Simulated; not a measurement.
# Dy3Ru2O10, r2SCAN: a self-consistent calculation at fixed positions

Program: an electronic-structure code (development build), plane waves with its own PAW datasets. The cell is disordered. It was generated, and needn't be a real material.

## Input

Lengths are in Å, energies in eV and positions fractional. Keys for the starting density, mixing and convergence are left out.

```yaml
crystal:
  lattice:
    - [6.654196, -0.594101, 1.721765]
    - [-0.214258, 6.377305, -0.616535]
    - [0.153953, 0.493697, 4.911409]
  atoms:
    - { symbol: Dy, position: [0.383352, 0.499275, 0.283586] }
    - { symbol: Dy, position: [0.619506, 0.098096, 0.985896] }
    - { symbol: Dy, position: [0.057761, 0.830047, 0.80912] }
    - { symbol: Ru, position: [0.851456, 0.982468, 0.393677] }
    - { symbol: Ru, position: [0.911444, 0.419787, 0.545993] }
    - { symbol: O, position: [0.470851, 0.53697, 0.749859] }
    - { symbol: O, position: [0.37749, 0.255722, 0.7564] }
    - { symbol: O, position: [0.389966, 0.771622, 0.903897] }
    - { symbol: O, position: [0.073141, 0.500788, 0.09] }
    - { symbol: O, position: [0.684828, 0.645468, 0.479152] }
    - { symbol: O, position: [0.982927, 0.235323, 0.046826] }
    - { symbol: O, position: [0.81445, 0.480545, 0.096318] }
    - { symbol: O, position: [0.16559, 0.382044, 0.775781] }
    - { symbol: O, position: [0.663739, 0.708686, 0.839282] }
    - { symbol: O, position: [0.181908, 0.102252, 0.13215] }
kpoints:
  mp_grid: { grid: [3, 3, 4], shift: [0.0, 0.0, 0.0] }
magnetization:
  spin_polarized: false
scf:
  occupations: { method: fermi_dirac, width: 0.0312 }
  lower_state_search: standard
hamiltonian:
  pseudopotentials: { kind: paw }
  xc: r2scan
total_charge: 2
basis:
  ecutwfc: 500
```

## Result

- Free energy: -49297.4263 eV per cell, -3286.4951 eV per atom (its zero depends on the PAW datasets)
- Energy extrapolated to zero smearing: -49297.3505 eV per cell
- Valence electrons: 150
- k-points at the start of the run: 19
- Spin: not polarised

Electrons near each atom are the smooth valence density's integral over a sphere (radii in Å: Dy 1.40, Ru 1.40, O 0.95). The spheres may overlap, only waves up to 11 Å⁻¹ are summed, and the values aren't ionic charges.

| Atom | Electrons |
|---|---|
| Dy 1 | 17.56 |
| Dy 2 | 17.60 |
| Dy 3 | 17.57 |
| Ru 4 | 14.75 |
| Ru 5 | 14.60 |
| O 6 | 5.40 |
| O 7 | 5.39 |
| O 8 | 5.45 |
| O 9 | 5.47 |
| O 10 | 5.41 |
| O 11 | 5.41 |
| O 12 | 5.39 |
| O 13 | 5.43 |
| O 14 | 5.43 |
| O 15 | 5.38 |

Long-wave Fourier components of the smooth valence density, as its integral over the cell times exp(-iG·r), in electrons:

| h k l | d, Å | Re | Im |
|---|---|---|---|
| 1 0 0 | 6.570 | 10.0 | 7.67 |
| 0 1 0 | 6.340 | -13.0 | -2.39 |
| 1 -1 0 | 4.943 | 7.46 | 13.6 |
| 0 0 1 | 4.751 | 16.6 | 7.67 |
| 1 0 1 | 4.473 | -5.98 | -5.09 |
| 1 1 0 | 4.258 | 7.53 | 15.0 |
| 0 1 1 | 3.883 | 3.53 | 1.36 |
| 1 -1 1 | 3.763 | 1.10 | -12.0 |
| 0 1 -1 | 3.726 | 26.9 | -9.58 |
| 1 1 1 | 3.555 | -1.19 | 0.30 |
| 1 0 -1 | 3.431 | -12.2 | -12.7 |
| 2 0 0 | 3.285 | 12.3 | 6.98 |
| 0 2 0 | 3.170 | 21.9 | 2.60 |
| 1 -1 -1 | 3.165 | -34.9 | 2.33 |

This state isn't known to be the ground state.
